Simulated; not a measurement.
# PbF6ZnAgBiLi2, a composed functional: a self-consistent calculation at fixed positions

Program: an electronic-structure code (development build), plane waves with its own PAW datasets. The cell is a stack of two films. It was generated, and needn't be a real material.

## Input

Lengths are in Å, energies in eV and positions fractional. Keys for the starting density, mixing and convergence are left out.

```yaml
crystal:
  lattice:
    - [4.890769, -0.039441, -0.041682]
    - [2.411226, 4.354461, -0.046211]
    - [-0.07403, -0.052028, 8.690363]
  atoms:
    - { symbol: Pb, position: [0.889219, 0.333519, 0.082697] }
    - { symbol: F, position: [0.568012, 0.358361, 0.223245] }
    - { symbol: F, position: [0.18555, 0.014084, 0.221481] }
    - { symbol: F, position: [0.923038, 0.64595, 0.227104] }
    - { symbol: F, position: [0.910105, 0.978199, 0.499751] }
    - { symbol: F, position: [0.252174, 0.338557, 0.503022] }
    - { symbol: F, position: [0.512403, 0.676531, 0.497433] }
    - { symbol: Zn, position: [0.210043, 0.679814, 0.369632] }
    - { symbol: Ag, position: [0.468701, 0.130467, 0.933507] }
    - { symbol: Bi, position: [0.448479, 0.143796, 0.643042] }
    - { symbol: Li, position: [0.102542, 0.790789, 0.841196] }
    - { symbol: Li, position: [0.770373, 0.483766, 0.721648] }
kpoints:
  mp_grid: { grid: [4, 4, 2], shift: [0.5, 0.0, 0.5] }
magnetization:
  spin_polarized: false
scf:
  occupations: { method: gaussian, width: 0.2166 }
  lower_state_search: "off"
hamiltonian:
  pseudopotentials: { kind: paw }
  xc: { exchange: r2scan, correlation: pbe }
basis:
  ecutwfc: 500
```

## Result

- Free energy: -40520.3239 eV per cell, -3376.6937 eV per atom (its zero depends on the PAW datasets)
- Energy extrapolated to zero smearing: -40520.2795 eV per cell
- Valence electrons: 108
- k-points at the start of the run: 16
- Spin: not polarised

Electrons near each atom are the smooth valence density's integral over a sphere (radii in Å: Pb 1.40, F 0.96, Zn 1.40, Ag 1.40, Bi 1.40, Li 1.40). The spheres may overlap, only waves up to 11 Å⁻¹ are summed, and the values aren't ionic charges.

| Atom | Electrons |
|---|---|
| Pb 1 | 12.37 |
| F 2 | 6.81 |
| F 3 | 6.81 |
| F 4 | 6.80 |
| F 5 | 6.76 |
| F 6 | 7.25 |
| F 7 | 6.78 |
| Zn 8 | 12.10 |
| Ag 9 | 18.14 |
| Bi 10 | 14.28 |
| Li 11 | 2.48 |
| Li 12 | 2.57 |

Long-wave Fourier components of the smooth valence density, as its integral over the cell times exp(-iG·r), in electrons:

| h k l | d, Å | Re | Im |
|---|---|---|---|
| 0 0 1 | 8.689 | -4.85 | -11.9 |
| 0 1 0 | 4.373 | 5.04 | -16.8 |
| 0 0 2 | 4.345 | 10.2 | -2.27 |
| 1 0 0 | 4.298 | -11.9 | -11.1 |
| 1 1 0 | 4.239 | -6.50 | 11.3 |
| 0 1 -1 | 3.925 | -6.67 | -32.3 |
| 0 1 1 | 3.888 | 15.5 | -4.32 |
| 1 0 -1 | 3.866 | 0.39 | 30.5 |
| 1 1 -1 | 3.841 | -2.62 | 9.74 |
| 1 0 1 | 3.838 | -1.91 | -7.24 |
| 1 1 1 | 3.779 | -17.3 | -25.6 |
| 0 1 -2 | 3.101 | 20.7 | -10.4 |
| 1 0 -2 | 3.070 | -20.1 | 3.12 |
| 1 1 -2 | 3.066 | 9.43 | -2.22 |

This state isn't known to be the ground state.
